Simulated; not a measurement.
# Ga2Ge2Li2, RPBE: a self-consistent calculation at fixed positions

Program: an electronic-structure code (development build), plane waves with its own PAW datasets. The cell is a known structure type with other elements put in, at an estimated volume, with no exact symmetry. It was generated, and needn't be a real material.

## Input

Lengths are in Å, energies in eV and positions fractional. Keys for the starting density, mixing and convergence are left out.

```yaml
crystal:
  lattice:
    - [4.1429679, 0.00033338, -0.00381354]
    - [-2.0711946, 3.58010545, 0.00616794]
    - [-0.00619564, 0.00799508, 6.74179499]
  atoms:
    - { symbol: Ga, position: [0.343184, 0.670653, 0.061457] }
    - { symbol: Ga, position: [0.66697, 0.357488, 0.554226] }
    - { symbol: Ge, position: [0.32372, 0.678766, 0.441105] }
    - { symbol: Ge, position: [0.65387, 0.345221, 0.941682] }
    - { symbol: Li, position: [0.989495, 0.986647, 0.258628] }
    - { symbol: Li, position: [0.004307, 0.012942, 0.763589] }
kpoints:
  mp_grid: { grid: [5, 5, 3], shift: [0.5, 0.5, 0.0] }
magnetization:
  spin_polarized: false
scf:
  occupations: { method: fermi_dirac, width: 0.0464 }
  lower_state_search: "off"
hamiltonian:
  pseudopotentials: { kind: paw }
  xc: rpbe
basis:
  ecutwfc: 420
```

## Result

- Free energy: -16590.8146 eV per cell, -2765.1358 eV per atom (its zero depends on the PAW datasets)
- Energy extrapolated to zero smearing: -16590.8126 eV per cell
- Valence electrons: 60
- k-points at the start of the run: 38
- Spin: not polarised

Electrons near each atom are the smooth valence density's integral over a sphere (radii in Å: Ga 1.40, Ge 1.40, Li 1.40). The spheres may overlap, only waves up to 11 Å⁻¹ are summed, and the values aren't ionic charges.

| Atom | Electrons |
|---|---|
| Ga 1 | 12.25 |
| Ga 2 | 12.24 |
| Ge 3 | 13.18 |
| Ge 4 | 13.15 |
| Li 5 | 2.78 |
| Li 6 | 2.77 |

Long-wave Fourier components of the smooth valence density, as the integral over the cell of the density times exp(-iG·r), in electrons:

| h k l | d, Å | Re | Im |
|---|---|---|---|
| 0 0 1 | 6.742 | -0.09 | -0.55 |
| 1 0 0 | 3.586 | -17.3 | -0.36 |
| 1 -1 0 | 3.586 | -14.6 | -1.94 |
| 0 1 0 | 3.580 | -17.5 | 1.79 |
| 0 0 2 | 3.371 | 25.9 | 1.65 |
| 1 -1 -1 | 3.170 | -10.5 | -1.65 |
| 1 0 -1 | 3.167 | 10.2 | 1.19 |
| 1 0 1 | 3.166 | -13.1 | 1.12 |
| 0 1 1 | 3.165 | 12.3 | -2.39 |
| 1 -1 1 | 3.162 | 13.7 | 1.23 |
| 0 1 -1 | 3.159 | -11.9 | -0.92 |
| 1 -1 -2 | 2.459 | -15.3 | -1.08 |
| 0 1 2 | 2.457 | -15.6 | 1.24 |
| 1 0 -2 | 2.457 | -16.1 | -0.16 |

This state isn't known to be the ground state.
